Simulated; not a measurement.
# Te6Sb2O6, PBE: a self-consistent calculation at fixed positions

Program: an electronic-structure code (development build), plane waves with its own PAW datasets. The cell is a known structure type with other elements put in, at an estimated volume. It was generated, and needn't be a real material.

## Input

Lengths are in Å, energies in eV and positions fractional. Keys for the starting density, mixing and convergence are left out.

```yaml
crystal:
  lattice:
    - [0.0, 4.003792, 0.0]
    - [6.817676, -2.001896, 0.0]
    - [-1.013549, 2.001896, -10.734522]
  atoms:
    - { symbol: Te, position: [0.11969, 0.79598, 0.5566] }
    - { symbol: Te, position: [0.88031, 0.20402, 0.4434] }
    - { symbol: Te, position: [0.3433, 0.89338, 0.20678] }
    - { symbol: Te, position: [0.6567, 0.10662, 0.79322] }
    - { symbol: Te, position: [0.87231, 0.6449, 0.90028] }
    - { symbol: Te, position: [0.12769, 0.3551, 0.09972] }
    - { symbol: Sb, position: [0.38102, 0.44304, 0.681] }
    - { symbol: Sb, position: [0.61898, 0.55696, 0.319] }
    - { symbol: O, position: [0.3101, 0.0292, 0.409] }
    - { symbol: O, position: [0.6899, 0.9708, 0.591] }
    - { symbol: O, position: [0.3346, 0.6872, 0.018] }
    - { symbol: O, position: [0.6654, 0.3128, 0.982] }
    - { symbol: O, position: [0.935, 0.069, 0.199] }
    - { symbol: O, position: [0.065, 0.931, 0.801] }
kpoints:
  mp_grid: { grid: [5, 3, 2], shift: [0.5, 0.5, 0.5] }
magnetization:
  spin_polarized: false
scf:
  occupations: { method: fermi_dirac }
  lower_state_search: "off"
hamiltonian:
  pseudopotentials: { kind: paw }
  xc: pbe
basis:
  ecutwfc: 420
```

## Result

- Free energy: -58239.5700 eV per cell, -4159.9693 eV per atom (its zero depends on the PAW datasets)
- Energy extrapolated to zero smearing: -58239.4288 eV per cell
- Valence electrons: 162
- k-points at the start of the run: 15
- Spin: not polarised

Electrons near each atom are the smooth valence density's integral over a sphere (radii in Å: Te 1.40, Sb 1.40, O 0.95). The spheres may overlap, only waves up to 11 Å⁻¹ are summed, and the values aren't ionic charges.

| Atom | Electrons |
|---|---|
| Te 1 | 13.80 |
| Te 2 | 13.80 |
| Te 3 | 13.81 |
| Te 4 | 13.81 |
| Te 5 | 13.79 |
| Te 6 | 13.79 |
| Sb 7 | 12.88 |
| Sb 8 | 12.88 |
| O 9 | 5.54 |
| O 10 | 5.54 |
| O 11 | 5.49 |
| O 12 | 5.49 |
| O 13 | 5.49 |
| O 14 | 5.49 |

Long-wave Fourier components of the smooth valence density, as its integral over the cell times exp(-iG·r), in electrons:

| h k l | d, Å | Re | Im |
|---|---|---|---|
| 0 0 1 | 10.735 | -2.21 | 0.00 |
| 0 1 0 | 6.787 | 5.00 | 0.00 |
| 0 1 -1 | 5.997 | -13.5 | 0.00 |
| 0 1 1 | 5.508 | -16.5 | 0.00 |
| 0 0 2 | 5.367 | -4.00 | 0.00 |
| 0 1 -2 | 4.417 | -8.87 | 0.00 |
| 0 1 2 | 4.030 | -8.70 | 0.00 |
| 1 0 0 | 3.798 | 4.44 | 0.00 |
| 1 -1 1 | 3.798 | 4.44 | 0.00 |
| 1 0 1 | 3.763 | -9.63 | 0.00 |
| 1 -1 0 | 3.763 | -9.63 | 0.00 |
| 0 0 3 | 3.578 | -10.1 | 0.00 |
| 1 0 -1 | 3.422 | 11.7 | 0.00 |
| 1 -1 2 | 3.422 | 11.7 | 0.00 |

This state isn't known to be the ground state.
